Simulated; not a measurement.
# Mn10Si6, PBEsol: a self-consistent calculation at fixed positions

Program: an electronic-structure code (development build), plane waves with its own PAW datasets. The cell matches entry 7222431 of the Crystallography Open Database, at 0.983 times its volume per atom.

## Input

Lengths are in Å, energies in eV and positions fractional. Keys for the starting density, mixing and convergence are left out.

```yaml
crystal:
  lattice:
    - [3.43036131, 5.92096572, 0.0]
    - [3.43036131, -5.92096572, 0.0]
    - [0.0, 0.0, -4.77068338]
  atoms:
    - { symbol: Mn, position: [0.33275, 0.66725, 0.0] }
    - { symbol: Mn, position: [0.66725, 0.33275, 0.5] }
    - { symbol: Mn, position: [0.66725, 0.33275, 0.0] }
    - { symbol: Mn, position: [0.33275, 0.66725, 0.5] }
    - { symbol: Mn, position: [0.763, 0.763, 0.75] }
    - { symbol: Mn, position: [0.237, 0.237, 0.25] }
    - { symbol: Mn, position: [0.23466, 0.99974, 0.75] }
    - { symbol: Mn, position: [0.76534, 0.00026, 0.25] }
    - { symbol: Mn, position: [0.99974, 0.23466, 0.75] }
    - { symbol: Mn, position: [0.00026, 0.76534, 0.25] }
    - { symbol: Si, position: [0.5989, 0.5989, 0.25] }
    - { symbol: Si, position: [0.4011, 0.4011, 0.75] }
    - { symbol: Si, position: [0.00068, 0.40044, 0.25] }
    - { symbol: Si, position: [0.99932, 0.59956, 0.75] }
    - { symbol: Si, position: [0.40044, 0.00068, 0.25] }
    - { symbol: Si, position: [0.59956, 0.99932, 0.75] }
kpoints:
  mp_grid: { grid: [3, 3, 4], shift: [0.0, 0.0, 0.0] }
magnetization:
  spin_polarized: false
scf:
  occupations: { method: fermi_dirac }
  lower_state_search: "off"
hamiltonian:
  pseudopotentials: { kind: paw }
  xc: pbesol
basis:
  ecutwfc: 420
```

## Result

- Free energy: -42421.8020 eV per cell, -2651.3626 eV per atom (its zero depends on the PAW datasets)
- Energy extrapolated to zero smearing: -42421.4224 eV per cell
- Valence electrons: 174
- k-points at the start of the run: 12
- Spin: not polarised

Electrons near each atom are the smooth valence density's integral over a sphere (radii in Å: Mn 1.40, Si 1.40). The spheres may overlap, only waves up to 11 Å⁻¹ are summed, and the values aren't ionic charges.

| Atom | Electrons |
|---|---|
| Mn 1 | 15.28 |
| Mn 2 | 15.28 |
| Mn 3 | 15.28 |
| Mn 4 | 15.28 |
| Mn 5 | 14.72 |
| Mn 6 | 14.72 |
| Mn 7 | 14.70 |
| Mn 8 | 14.70 |
| Mn 9 | 14.70 |
| Mn 10 | 14.70 |
| Si 11 | 3.99 |
| Si 12 | 3.99 |
| Si 13 | 4.00 |
| Si 14 | 4.00 |
| Si 15 | 4.00 |
| Si 16 | 4.00 |

Long-wave Fourier components of the smooth valence density, as the integral over the cell of the density times exp(-iG·r), in electrons:

| h k l | d, Å | Re | Im |
|---|---|---|---|
| 1 0 0 | 5.936 | 1.38 | 0.00 |
| 0 1 0 | 5.936 | 1.38 | 0.00 |
| 1 -1 0 | 5.921 | 1.22 | 0.00 |
| 0 1 1 | 3.719 | -0.10 | 0.00 |
| 0 1 -1 | 3.719 | 0.10 | 0.00 |
| 1 0 1 | 3.719 | -0.10 | 0.00 |
| 1 0 -1 | 3.719 | 0.10 | 0.00 |
| 1 1 0 | 3.430 | 23.5 | 0.00 |
| 2 -1 0 | 3.421 | 23.0 | 0.00 |
| 1 -2 0 | 3.421 | 23.0 | 0.00 |
| 2 0 0 | 2.968 | -37.6 | 0.00 |
| 0 2 0 | 2.968 | -37.6 | 0.00 |
| 2 -2 0 | 2.961 | -36.8 | 0.00 |
| 1 1 1 | 2.785 | 32.6 | 0.00 |

This state isn't known to be the ground state. Spin polarisation was switched off, and a magnetic state may lie much lower.
